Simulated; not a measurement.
# Te2Au2Rb2, a composed functional: a self-consistent calculation at fixed positions

Program: an electronic-structure code (development build), plane waves with its own PAW datasets. The cell matches entry 1510283 of the Crystallography Open Database, at 1.050 times its volume per atom.

## Input

Lengths are in Å, energies in eV and positions fractional. Keys for the starting density, mixing and convergence are left out.

```yaml
crystal:
  lattice:
    - [6.03328, 0.0, 0.0]
    - [0.0, 5.161219, 0.0]
    - [0.0, 0.0, 7.323077]
  atoms:
    - { symbol: Te, position: [0.25, 0.0, 0.2965] }
    - { symbol: Te, position: [0.75, 0.0, 0.7035] }
    - { symbol: Au, position: [0.0, 0.0, 0.0] }
    - { symbol: Au, position: [0.5, 0.0, 0.0] }
    - { symbol: Rb, position: [0.25, 0.5, 0.7073] }
    - { symbol: Rb, position: [0.75, 0.5, 0.2927] }
kpoints:
  mp_grid: { grid: [2, 2, 2], shift: [0, 0, 0] }
magnetization:
  spin_polarized: false
scf:
  occupations: { method: gaussian, width: 0.0658 }
hamiltonian:
  pseudopotentials: { kind: paw }
  xc: { preset: r2scan0, exx: 0.17 }
basis:
  ecutwfc: 500
```

## Result

The hybrid ran on the mesh above. Its free energy and density were then corrected to a 3×4×3 mesh, by adding the change that an r2SCAN run showed between the two meshes.

- Free energy: -46873.1110 eV per cell, -7812.1852 eV per atom (its zero depends on the PAW datasets)
- Valence electrons: 88
- k-points at the start of the run: 8
- Spin: not polarised

Electrons near each atom are the smooth valence density's integral over a sphere (radii in Å: Te 1.40, Au 1.40, Rb 1.40). The spheres may overlap, only waves up to 11 Å⁻¹ are summed, and the values aren't ionic charges.

| Atom | Electrons |
|---|---|
| Te 1 | 14.17 |
| Te 2 | 14.17 |
| Au 3 | 17.88 |
| Au 4 | 17.88 |
| Rb 5 | 7.45 |
| Rb 6 | 7.45 |

Long-wave Fourier components of the smooth valence density, as its integral over the cell times exp(-iG·r), in electrons:

| h k l | d, Å | Re | Im |
|---|---|---|---|
| 0 0 1 | 7.323 | 22.5 | 0.00 |
| 0 1 0 | 5.161 | 45.1 | 0.00 |
| 1 0 1 | 4.657 | -12.3 | 0.00 |
| 1 0 -1 | 4.657 | 12.3 | 0.00 |
| 0 1 1 | 4.219 | 25.7 | 0.00 |
| 0 1 -1 | 4.219 | 25.7 | 0.00 |
| 0 0 2 | 3.662 | -0.10 | 0.00 |
| 1 1 1 | 3.457 | -29.4 | 0.00 |
| 1 1 -1 | 3.457 | 29.4 | 0.00 |
| 1 -1 1 | 3.457 | -29.4 | 0.00 |
| 1 -1 -1 | 3.457 | 29.4 | 0.00 |
| 1 0 2 | 3.130 | 6.40 | 0.00 |
| 1 0 -2 | 3.130 | -6.40 | 0.00 |
| 2 0 0 | 3.017 | -3.67 | 0.00 |

This state isn't known to be the ground state.
